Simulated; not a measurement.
# O6AuGd3, r2SCAN: a self-consistent calculation at fixed positions

Program: an electronic-structure code (development build), plane waves with its own PAW datasets. The cell is strained, with displaced atoms. It was generated, and needn't be a real material.

## Input

Lengths are in Å, energies in eV and positions fractional. Keys for the starting density, mixing and convergence are left out.

```yaml
crystal:
  lattice:
    - [3.662604, -0.012291, 0.059772]
    - [-0.122806, 5.354297, -0.106911]
    - [-1.459217, -0.21229, 6.799053]
  atoms:
    - { symbol: O, position: [0.148455, 0.751054, 0.800586] }
    - { symbol: O, position: [0.860646, 0.213228, 0.186404] }
    - { symbol: Au, position: [0.985586, 0.01391, 0.991457] }
    - { symbol: Gd, position: [0.025835, 0.970021, 0.471982] }
    - { symbol: O, position: [0.119851, 0.290232, 0.86256] }
    - { symbol: O, position: [0.839948, 0.670509, 0.114629] }
    - { symbol: Gd, position: [0.405046, 0.492014, 0.250492] }
    - { symbol: Gd, position: [0.577717, 0.517448, 0.766247] }
    - { symbol: O, position: [0.466188, 0.736592, 0.475105] }
    - { symbol: O, position: [0.52589, 0.230447, 0.511974] }
kpoints:
  mp_grid: { grid: [5, 4, 3], shift: [0.0, 0.5, 0.0] }
magnetization:
  spin_polarized: false
scf:
  occupations: { method: fermi_dirac }
  lower_state_search: standard
hamiltonian:
  pseudopotentials: { kind: paw }
  xc: r2scan
basis:
  ecutwfc: 500
```

## Result

- Free energy: -44598.8521 eV per cell, -4459.8852 eV per atom (its zero depends on the PAW datasets)
- Energy extrapolated to zero smearing: -44598.6323 eV per cell
- Valence electrons: 109
- k-points at the start of the run: 30
- Spin: not polarised

Electrons near each atom are the smooth valence density's integral over a sphere (radii in Å: O 0.95, Au 1.40, Gd 1.40). The spheres may overlap, only waves up to 11 Å⁻¹ are summed, and the values aren't ionic charges.

| Atom | Electrons |
|---|---|
| O 1 | 5.75 |
| O 2 | 5.83 |
| Au 3 | 18.54 |
| Gd 4 | 15.97 |
| O 5 | 5.78 |
| O 6 | 5.70 |
| Gd 7 | 16.18 |
| Gd 8 | 16.02 |
| O 9 | 5.89 |
| O 10 | 5.74 |

Long-wave Fourier components of the smooth valence density, as its integral over the cell times exp(-iG·r), in electrons:

| h k l | d, Å | Re | Im |
|---|---|---|---|
| 0 0 1 | 6.816 | 3.70 | -1.64 |
| 0 1 0 | 5.348 | -1.43 | 1.86 |
| 0 1 -1 | 4.316 | 1.04 | -2.01 |
| 0 1 1 | 4.106 | -5.32 | -5.20 |
| 1 0 0 | 3.591 | 6.90 | -1.51 |
| 1 0 -1 | 3.469 | 16.7 | 5.69 |
| 0 0 2 | 3.408 | 2.70 | 7.94 |
| 1 -1 0 | 3.033 | 36.4 | 1.07 |
| 1 0 1 | 2.949 | 15.2 | 3.88 |
| 0 1 -2 | 2.943 | 41.0 | -1.97 |
| 1 1 0 | 2.933 | 39.2 | -0.47 |
| 1 -1 -1 | 2.922 | -4.56 | 6.29 |
| 1 1 -1 | 2.899 | -11.3 | -1.04 |
| 0 1 2 | 2.809 | 38.5 | 3.30 |

This state isn't known to be the ground state.
